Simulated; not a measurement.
# La2Ba2C2O6, revPBE: a self-consistent calculation at fixed positions

Program: an electronic-structure code (development build), plane waves with its own PAW datasets. The cell is a known structure type with other elements put in, then strained and with its atoms displaced. It was generated, and needn't be a real material.

## Input

Lengths are in Å, energies in eV and positions fractional. Keys for the starting density, mixing and convergence are left out.

```yaml
crystal:
  lattice:
    - [5.303687, 0.004019, 0.007971]
    - [-2.648363, 4.592238, -0.012387]
    - [0.019279, -0.023463, 12.870503]
  atoms:
    - { symbol: La, position: [0.345154, 0.646665, 0.318321] }
    - { symbol: La, position: [0.659652, 0.333424, 0.798019] }
    - { symbol: Ba, position: [0.309639, 0.675337, 0.016049] }
    - { symbol: Ba, position: [0.626934, 0.310424, 0.499763] }
    - { symbol: C, position: [0.020829, 0.009782, 0.422244] }
    - { symbol: C, position: [0.98722, 0.022996, 0.897569] }
    - { symbol: O, position: [0.141245, 0.869842, 0.4392] }
    - { symbol: O, position: [0.280766, 0.129601, 0.929665] }
    - { symbol: O, position: [0.105647, 0.245053, 0.41895] }
    - { symbol: O, position: [0.858334, 0.121222, 0.915648] }
    - { symbol: O, position: [0.731656, 0.851247, 0.434924] }
    - { symbol: O, position: [0.866767, 0.70944, 0.918428] }
kpoints:
  mp_grid: { grid: [4, 4, 2], shift: [0.5, 0.5, 0.5] }
magnetization:
  spin_polarized: false
scf:
  occupations: { method: fermi_dirac }
  lower_state_search: "off"
hamiltonian:
  pseudopotentials: { kind: paw }
  xc: revpbe
basis:
  ecutwfc: 420
```

## Result

- Free energy: -28341.7798 eV per cell, -2361.8150 eV per atom (its zero depends on the PAW datasets)
- Energy extrapolated to zero smearing: -28341.6325 eV per cell
- Valence electrons: 86
- k-points at the start of the run: 16
- Spin: not polarised

Electrons near each atom are the smooth valence density's integral over a sphere (radii in Å: La 1.40, Ba 1.40, C 1.06, O 0.95). The spheres may overlap, only waves up to 11 Å⁻¹ are summed, and the values aren't ionic charges.

| Atom | Electrons |
|---|---|
| La 1 | 8.26 |
| La 2 | 8.20 |
| Ba 3 | 7.34 |
| Ba 4 | 7.42 |
| C 5 | 7.04 |
| C 6 | 6.09 |
| O 7 | 6.11 |
| O 8 | 5.81 |
| O 9 | 6.36 |
| O 10 | 6.36 |
| O 11 | 5.96 |
| O 12 | 5.78 |

Long-wave Fourier components of the smooth valence density, as its integral over the cell times exp(-iG·r), in electrons:

| h k l | d, Å | Re | Im |
|---|---|---|---|
| 0 0 1 | 12.870 | -2.03 | 1.01 |
| 0 0 2 | 6.435 | 25.2 | 42.6 |
| 1 0 0 | 4.596 | 4.78 | -0.49 |
| 0 1 0 | 4.594 | 6.57 | -0.83 |
| 1 -1 0 | 4.590 | 6.43 | -1.48 |
| 0 1 -1 | 4.332 | -12.9 | 0.02 |
| 1 0 1 | 4.330 | -12.1 | -0.32 |
| 1 -1 1 | 4.330 | 10.9 | 0.05 |
| 1 0 -1 | 4.328 | 14.4 | -1.68 |
| 0 1 1 | 4.322 | 10.9 | 2.56 |
| 1 -1 -1 | 4.318 | -15.9 | 0.99 |
| 0 0 3 | 4.290 | -3.15 | -3.23 |
| 0 1 -2 | 3.746 | 9.24 | -8.06 |
| 1 -1 2 | 3.745 | 6.33 | 9.62 |

This state isn't known to be the ground state.
